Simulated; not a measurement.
# Cu4Zn2Sn2S8, r2SCAN: a self-consistent calculation at fixed positions

Program: an electronic-structure code (development build), plane waves with its own PAW datasets. The cell is a slab in vacuum. It was generated, and needn't be a real material.

## Input

Lengths are in Å, energies in eV and positions fractional. Keys for the starting density, mixing and convergence are left out.

```yaml
crystal:
  lattice:
    - [6.467481, 0.0, 0.0]
    - [0.79547, -7.946874, 0.0]
    - [0.0, 0.0, 21.24197052]
  atoms:
    - { symbol: Cu, position: [0.879457, 0.181877, 0.40155665] }
    - { symbol: Cu, position: [0.543593, 0.681931, 0.55883504] }
    - { symbol: Cu, position: [0.37991, 0.434292, 0.4001512] }
    - { symbol: Cu, position: [0.036006, 0.934714, 0.55773354] }
    - { symbol: Zn, position: [0.372909, 0.941801, 0.40034339] }
    - { symbol: Zn, position: [0.045522, 0.434511, 0.55745414] }
    - { symbol: Sn, position: [0.881745, 0.681928, 0.40257179] }
    - { symbol: Sn, position: [0.546112, 0.177971, 0.55730344] }
    - { symbol: S, position: [0.551098, 0.189701, 0.4379265] }
    - { symbol: S, position: [0.215217, 0.676185, 0.59520404] }
    - { symbol: S, position: [0.054777, 0.432325, 0.44168396] }
    - { symbol: S, position: [0.716237, 0.93081, 0.59833074] }
    - { symbol: S, position: [0.539595, 0.683671, 0.44414265] }
    - { symbol: S, position: [0.201568, 0.186526, 0.5998488] }
    - { symbol: S, position: [0.054556, 0.944302, 0.43974512] }
    - { symbol: S, position: [0.711745, 0.437128, 0.59778973] }
kpoints:
  mp_grid: { grid: [3, 3, 1], shift: [0.5, 0.0, 0.0] }
magnetization:
  spin_polarized: false
scf:
  occupations: { method: fermi_dirac, width: 0.0199 }
  lower_state_search: "off"
hamiltonian:
  pseudopotentials: { kind: paw }
  xc: r2scan
efield:
  axis: 3
  dipole_correction: true
  amplitude: 0.26
basis:
  ecutwfc: 500
```

## Result

- Free energy: -52502.7014 eV per cell, -3281.4188 eV per atom (its zero depends on the PAW datasets)
- Energy extrapolated to zero smearing: -52502.6932 eV per cell
- Valence electrons: 176
- k-points at the start of the run: 5
- Spin: not polarised

Electrons near each atom are the smooth valence density's integral over a sphere (radii in Å: Cu 1.40, Zn 1.40, Sn 1.40, S 1.32). The spheres may overlap, only waves up to 11 Å⁻¹ are summed, and the values aren't ionic charges.

| Atom | Electrons |
|---|---|
| Cu 1 | 18.45 |
| Cu 2 | 18.48 |
| Cu 3 | 18.41 |
| Cu 4 | 18.40 |
| Zn 5 | 11.16 |
| Zn 6 | 11.31 |
| Sn 7 | 12.30 |
| Sn 8 | 12.26 |
| S 9 | 5.41 |
| S 10 | 5.23 |
| S 11 | 5.46 |
| S 12 | 5.36 |
| S 13 | 5.39 |
| S 14 | 5.32 |
| S 15 | 5.42 |
| S 16 | 5.28 |

Long-wave Fourier components of the smooth valence density, as its integral over the cell times exp(-iG·r), in electrons:

| h k l | d, Å | Re | Im |
|---|---|---|---|
| 0 0 1 | 21.242 | -152 | -9.27 |
| 0 0 2 | 10.621 | 90.1 | 11.5 |
| 0 1 0 | 7.947 | -0.05 | -0.68 |
| 0 1 1 | 7.443 | -8.51 | 3.04 |
| 0 1 -1 | 7.443 | 7.64 | -3.97 |
| 0 0 3 | 7.081 | -13.7 | -3.05 |
| 1 0 0 | 6.435 | 0.71 | 1.09 |
| 0 1 2 | 6.363 | 15.7 | -2.47 |
| 0 1 -2 | 6.363 | -12.5 | 9.19 |
| 1 0 1 | 6.159 | -1.12 | -1.78 |
| 1 0 -1 | 6.159 | -0.07 | -0.20 |
| 1 0 2 | 5.504 | 1.29 | 1.94 |
| 1 0 -2 | 5.504 | -0.61 | -0.44 |
| 0 0 4 | 5.311 | -50.8 | -14.5 |

This state isn't known to be the ground state.
